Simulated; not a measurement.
# EuF2, PBE +U: a self-consistent calculation at fixed positions

Program: an electronic-structure code (development build), plane waves with its own PAW datasets. The cell is a known structure type with other elements put in, at an estimated volume. It was generated, and needn't be a real material.

## Input

Lengths are in Å, energies in eV and positions fractional. Keys for the starting density, mixing and convergence are left out.

```yaml
crystal:
  lattice:
    - [0.0, 2.94063194, 2.94063194]
    - [2.94063194, 0.0, 2.94063194]
    - [2.94063194, 2.94063194, 0.0]
  atoms:
    - { symbol: Eu, position: [0.0, 0.0, 0.0], spin: 7.0 }
    - { symbol: F, position: [0.25, 0.25, 0.25] }
    - { symbol: F, position: [0.75, 0.75, 0.75] }
kpoints:
  mp_grid: { grid: [5, 5, 5], shift: [0.0, 0.0, 0.0] }
magnetization:
  spin_polarized: true
scf:
  occupations: { method: fermi_dirac }
hamiltonian:
  pseudopotentials: { kind: paw }
  xc: pbe
  hubbard:
    projectors: all-electron-ortho-atomic
    sites: [{ species: Eu, l: f, u_eff: 5.28 }]
basis:
  ecutwfc: 420
```

## Result

- Free energy: -10388.8380 eV per cell, -3462.9460 eV per atom (its zero depends on the PAW datasets)
- Energy extrapolated to zero smearing: -10388.8380 eV per cell
- Valence electrons: 31
- k-points at the start of the run: 10
- Spin: collinear
- Total spin moment of the cell: about 7.0 μB

Electrons near each atom are the smooth valence density's integral over a sphere (radii in Å: Eu 1.40, F 0.96). The spheres may overlap, only waves up to 11 Å⁻¹ are summed, and the values aren't ionic charges. The spin moments are the program's own, from other spheres that don't overlap.

| Atom | Electrons | Spin moment, μB |
|---|---|---|
| Eu 1 | 14.85 | 6.79 |
| F 2 | 6.72 | -0.01 |
| F 3 | 6.72 | -0.01 |

Eigenvalues of the Hubbard occupation matrices (spin up; spin down):

- Eu 1 4f: 1.00 1.00 1.00 1.00 1.00 1.00 1.00; 0.00 0.00 0.00 0.00 0.00 0.00 0.01

Long-wave Fourier components of the smooth valence density, as its integral over the cell times exp(-iG·r), in electrons:

| h k l | d, Å | Re | Im |
|---|---|---|---|
| 0 0 1 | 3.396 | 10.9 | 0.00 |
| 0 1 0 | 3.396 | 10.9 | 0.00 |
| 1 0 0 | 3.396 | 10.9 | 0.00 |
| 1 1 1 | 3.396 | 10.9 | 0.00 |
| 0 1 1 | 2.941 | -1.28 | 0.00 |
| 1 0 1 | 2.941 | -1.28 | 0.00 |
| 1 1 0 | 2.941 | -1.28 | 0.00 |
| 0 1 -1 | 2.079 | 14.8 | 0.00 |
| 1 0 -1 | 2.079 | 14.8 | 0.00 |
| 1 1 2 | 2.079 | 14.8 | 0.00 |
| 1 2 1 | 2.079 | 14.8 | 0.00 |
| 1 -1 0 | 2.079 | 14.8 | 0.00 |
| 2 1 1 | 2.079 | 14.8 | 0.00 |
| 0 1 2 | 1.773 | 4.92 | 0.00 |

This state isn't known to be the ground state.
